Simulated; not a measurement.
# Ge2Ag2Ru, PBE +U: a self-consistent calculation at fixed positions

Program: an electronic-structure code (development build), plane waves with its own PAW datasets. The cell is a known structure type with other elements put in, then strained and with its atoms displaced. It was generated, and needn't be a real material.

## Input

Lengths are in Å, energies in eV and positions fractional. Keys for the starting density, mixing and convergence are left out.

```yaml
crystal:
  lattice:
    - [-0.001447, 4.183321, -0.00224]
    - [4.197208, -0.001447, -0.008148]
    - [2.107843, 2.093677, -5.123896]
  atoms:
    - { symbol: Ge, position: [0.39879, 0.374948, 0.233768] }
    - { symbol: Ge, position: [0.641207, 0.624165, 0.790885] }
    - { symbol: Ag, position: [0.804184, 0.247789, 0.506491] }
    - { symbol: Ag, position: [0.204228, 0.733593, 0.536455] }
    - { symbol: Ru, position: [0.009194, 0.004369, 0.964046] }
kpoints:
  mp_grid: { grid: [5, 5, 4], shift: [0.0, 0.0, 0.0] }
magnetization:
  spin_polarized: false
scf:
  occupations: { method: fermi_dirac, width: 0.1384 }
  lower_state_search: "off"
hamiltonian:
  pseudopotentials: { kind: paw }
  xc: pbe
  hubbard:
    projectors: all-electron-ortho-atomic
    sites: [{ species: Ru, l: d, u_eff: 2.7 }]
basis:
  ecutwfc: 420
```

## Result

- Free energy: -29643.2901 eV per cell, -5928.6580 eV per atom (its zero depends on the PAW datasets)
- Energy extrapolated to zero smearing: -29643.2073 eV per cell
- Valence electrons: 82
- k-points at the start of the run: 51
- Spin: not polarised

Electrons near each atom are the smooth valence density's integral over a sphere (radii in Å: Ge 1.40, Ag 1.40, Ru 1.40). The spheres may overlap, only waves up to 11 Å⁻¹ are summed, and the values aren't ionic charges.

| Atom | Electrons |
|---|---|
| Ge 1 | 13.19 |
| Ge 2 | 13.39 |
| Ag 3 | 18.37 |
| Ag 4 | 18.38 |
| Ru 5 | 14.74 |

Eigenvalues of the Hubbard occupation matrices (for one spin):

- Ru 5 4d: 0.46 0.74 0.77 0.89 0.95

Long-wave Fourier components of the smooth valence density, as its integral over the cell times exp(-iG·r), in electrons:

| h k l | d, Å | Re | Im |
|---|---|---|---|
| 0 0 1 | 5.119 | -14.8 | 7.03 |
| 0 1 1 | 3.889 | -7.86 | 3.80 |
| 0 1 0 | 3.878 | -5.08 | -0.43 |
| 1 0 1 | 3.874 | -12.1 | 6.59 |
| 1 0 0 | 3.871 | 5.08 | 1.09 |
| 1 -1 0 | 2.964 | 4.62 | -0.70 |
| 1 1 1 | 2.962 | 4.08 | 0.08 |
| 0 1 2 | 2.653 | 18.3 | 1.73 |
| 1 0 2 | 2.646 | 18.0 | 0.33 |
| 1 0 -1 | 2.643 | 8.89 | -3.84 |
| 0 1 -1 | 2.643 | 21.4 | -0.72 |
| 1 1 2 | 2.568 | 34.3 | -3.70 |
| 1 -1 -1 | 2.567 | 32.0 | -1.23 |
| 1 -1 1 | 2.563 | 32.0 | -3.68 |

This state isn't known to be the ground state.
